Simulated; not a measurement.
# IrCB2Ce, PBE: a self-consistent calculation at fixed positions

Program: an electronic-structure code (development build), plane waves with its own PAW datasets. The cell is a crystal's, with a point defect. It was generated, and needn't be a real material.

## Input

Lengths are in Å, energies in eV and positions fractional. Keys for the starting density, mixing and convergence are left out.

```yaml
crystal:
  lattice:
    - [-0.004082, 3.743799, 0.001554]
    - [3.736627, -0.004082, 0.001423]
    - [1.864358, 1.867768, -5.031061]
  atoms:
    - { symbol: Ir, position: [0.251652, 0.764974, 0.488513] }
    - { symbol: C, position: [0.999782, 0.994871, 0.99836] }
    - { symbol: B, position: [0.11351, 0.142874, 0.705618] }
    - { symbol: B, position: [0.821048, 0.845923, 0.300175] }
    - { symbol: Ce, position: [0.517405, 0.486789, 0.999297] }
kpoints:
  mp_grid: { grid: [5, 5, 4], shift: [0.0, 0.0, 0.0] }
magnetization:
  spin_polarized: false
scf:
  occupations: { method: fermi_dirac }
  lower_state_search: "off"
hamiltonian:
  pseudopotentials: { kind: paw }
  xc: pbe
basis:
  ecutwfc: 420
```

## Result

- Free energy: -19075.0703 eV per cell, -3815.0141 eV per atom (its zero depends on the PAW datasets)
- Energy extrapolated to zero smearing: -19074.9730 eV per cell
- Valence electrons: 39
- k-points at the start of the run: 51
- Spin: not polarised

Electrons near each atom are the smooth valence density's integral over a sphere (radii in Å: Ir 1.40, C 1.06, B 1.15, Ce 1.40). The spheres may overlap, only waves up to 11 Å⁻¹ are summed, and the values aren't ionic charges.

| Atom | Electrons |
|---|---|
| Ir 1 | 16.31 |
| C 2 | 4.22 |
| B 3 | 3.28 |
| B 4 | 3.34 |
| Ce 5 | 9.38 |

Long-wave Fourier components of the smooth valence density, as its integral over the cell times exp(-iG·r), in electrons:

| h k l | d, Å | Re | Im |
|---|---|---|---|
| 0 0 1 | 5.032 | -3.69 | -0.91 |
| 1 0 0 | 3.510 | -1.09 | -10.3 |
| 1 0 1 | 3.508 | -1.71 | 12.4 |
| 0 1 0 | 3.504 | 0.13 | 11.0 |
| 0 1 1 | 3.502 | -1.22 | -11.7 |
| 1 -1 0 | 2.648 | -0.90 | -1.09 |
| 1 1 1 | 2.642 | -0.90 | 0.80 |
| 0 0 2 | 2.516 | 11.7 | 1.34 |
| 1 0 -1 | 2.500 | -2.24 | 7.85 |
| 1 0 2 | 2.498 | -1.89 | -7.81 |
| 0 1 -1 | 2.497 | -4.31 | -8.13 |
| 0 1 2 | 2.495 | -3.39 | 7.76 |
| 1 -1 -1 | 2.343 | 11.2 | -0.59 |
| 1 -1 1 | 2.343 | 11.1 | 0.54 |

This state isn't known to be the ground state.
